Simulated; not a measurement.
# Cl6K2Ti, a composed functional: a self-consistent calculation at fixed positions

Program: an electronic-structure code (development build), plane waves with its own PAW datasets. The cell is strained, with displaced atoms. It was generated, and needn't be a real material.

## Input

Lengths are in Å, energies in eV and positions fractional. Keys for the starting density, mixing and convergence are left out.

```yaml
crystal:
  lattice:
    - [-0.010006, 4.59611, 4.505902]
    - [5.002362, -0.322013, 4.817909]
    - [4.881407, 4.787162, -0.201058]
  atoms:
    - { symbol: Cl, position: [0.760058, 0.216136, 0.237829] }
    - { symbol: Cl, position: [0.223119, 0.777619, 0.242431] }
    - { symbol: Cl, position: [0.269943, 0.747379, 0.783201] }
    - { symbol: Cl, position: [0.742943, 0.248032, 0.745451] }
    - { symbol: Cl, position: [0.26248, 0.16876, 0.776147] }
    - { symbol: Cl, position: [0.753748, 0.788265, 0.213925] }
    - { symbol: K, position: [0.274694, 0.241294, 0.256718] }
    - { symbol: K, position: [0.73168, 0.744683, 0.757828] }
    - { symbol: Ti, position: [0.979589, 0.982876, 0.002614] }
kpoints:
  mp_grid: { grid: [2, 2, 2], shift: [0, 0, 0] }
magnetization:
  spin_polarized: false
scf:
  occupations: { method: methfessel_paxton, width: 0.1241 }
hamiltonian:
  pseudopotentials: { kind: paw }
  xc:
    exchange: pbe
    correlation: pbe
    exx: { coeff: 0.493, omega: 0.246 }
total_charge: -1
basis:
  ecutwfc: 420
```

## Result

The hybrid ran on the mesh above. Its free energy and density were then corrected to a 4×3×3 mesh, by adding the change that a PBE run showed between the two meshes.

- Free energy: -12072.4857 eV per cell, -1341.3873 eV per atom (its zero depends on the PAW datasets)
- Valence electrons: 73
- k-points at the start of the run: 8
- Spin: not polarised

Electrons near each atom are the smooth valence density's integral over a sphere (radii in Å: Cl 1.28, K 1.40, Ti 1.40). The spheres may overlap, only waves up to 11 Å⁻¹ are summed, and the values aren't ionic charges.

| Atom | Electrons |
|---|---|
| Cl 1 | 6.37 |
| Cl 2 | 6.36 |
| Cl 3 | 6.39 |
| Cl 4 | 6.32 |
| Cl 5 | 6.41 |
| Cl 6 | 6.52 |
| K 7 | 7.82 |
| K 8 | 7.83 |
| Ti 9 | 11.74 |

Long-wave Fourier components of the smooth valence density, as its integral over the cell times exp(-iG·r), in electrons:

| h k l | d, Å | Re | Im |
|---|---|---|---|
| 0 1 0 | 5.895 | 16.8 | 1.65 |
| 0 0 1 | 5.707 | 14.2 | -0.12 |
| 1 0 0 | 5.400 | 7.85 | 1.33 |
| 1 1 1 | 5.388 | 15.9 | 2.05 |
| 0 1 1 | 4.945 | 6.74 | 1.71 |
| 1 0 1 | 4.831 | 6.35 | -1.56 |
| 1 1 0 | 4.742 | 7.41 | 1.56 |
| 0 1 -1 | 3.579 | 12.2 | 3.92 |
| 1 -1 0 | 3.499 | 10.2 | -1.82 |
| 1 2 1 | 3.458 | 12.2 | 0.32 |
| 1 1 2 | 3.413 | 11.0 | 2.06 |
| 1 0 -1 | 3.387 | 10.6 | 2.93 |
| 2 1 1 | 3.218 | 9.38 | -0.65 |
| 0 2 1 | 3.034 | 9.36 | 2.01 |

This state isn't known to be the ground state.
